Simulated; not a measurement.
# Bi2I2F2, PBE: a self-consistent calculation at fixed positions

Program: an electronic-structure code (development build), plane waves with its own PAW datasets. The cell is a known structure type with other elements put in, at an estimated volume. It was generated, and needn't be a real material.

## Input

Lengths are in Å, energies in eV and positions fractional. Keys for the starting density, mixing and convergence are left out.

```yaml
crystal:
  lattice:
    - [4.211571, 0.0, 0.0]
    - [0.0, 4.211571, 0.0]
    - [0.0, 0.0, 8.74636]
  atoms:
    - { symbol: Bi, position: [0.25, 0.25, 0.16392] }
    - { symbol: Bi, position: [0.75, 0.75, 0.83608] }
    - { symbol: I, position: [0.25, 0.25, 0.66297] }
    - { symbol: I, position: [0.75, 0.75, 0.33703] }
    - { symbol: F, position: [0.75, 0.25, 0.0] }
    - { symbol: F, position: [0.25, 0.75, 0.0] }
kpoints:
  mp_grid: { grid: [4, 4, 2], shift: [0.0, 0.0, 0.5] }
magnetization:
  spin_polarized: false
scf:
  occupations: { method: fermi_dirac, width: 0.0397 }
  lower_state_search: "off"
hamiltonian:
  pseudopotentials: { kind: paw }
  xc: pbe
total_charge: 1
basis:
  ecutwfc: 420
```

## Result

- Free energy: -41445.1468 eV per cell, -6907.5245 eV per atom (its zero depends on the PAW datasets)
- Energy extrapolated to zero smearing: -41445.1322 eV per cell
- Valence electrons: 77
- k-points at the start of the run: 6
- Spin: not polarised

Electrons near each atom are the smooth valence density's integral over a sphere (radii in Å: Bi 1.40, I 1.40, F 0.96). The spheres may overlap, only waves up to 11 Å⁻¹ are summed, and the values aren't ionic charges.

| Atom | Electrons |
|---|---|
| Bi 1 | 12.39 |
| Bi 2 | 12.39 |
| I 3 | 14.95 |
| I 4 | 14.95 |
| F 5 | 6.63 |
| F 6 | 6.63 |

Long-wave Fourier components of the smooth valence density, as its integral over the cell times exp(-iG·r), in electrons:

| h k l | d, Å | Re | Im |
|---|---|---|---|
| 0 0 1 | 8.746 | 11.1 | 0.00 |
| 0 0 2 | 4.373 | -9.36 | 0.00 |
| 0 1 1 | 3.795 | 4.13 | 0.00 |
| 0 1 -1 | 3.795 | -4.13 | 0.00 |
| 1 0 1 | 3.795 | 4.13 | 0.00 |
| 1 0 -1 | 3.795 | -4.13 | 0.00 |
| 0 1 2 | 3.034 | -31.9 | 0.00 |
| 0 1 -2 | 3.034 | 31.9 | 0.00 |
| 1 0 2 | 3.034 | -31.9 | 0.00 |
| 1 0 -2 | 3.034 | 31.9 | 0.00 |
| 1 1 0 | 2.978 | -24.6 | 0.00 |
| 1 -1 0 | 2.978 | 24.6 | 0.00 |
| 0 0 3 | 2.916 | 15.2 | 0.00 |
| 1 1 1 | 2.819 | 12.9 | 0.00 |

This state isn't known to be the ground state.
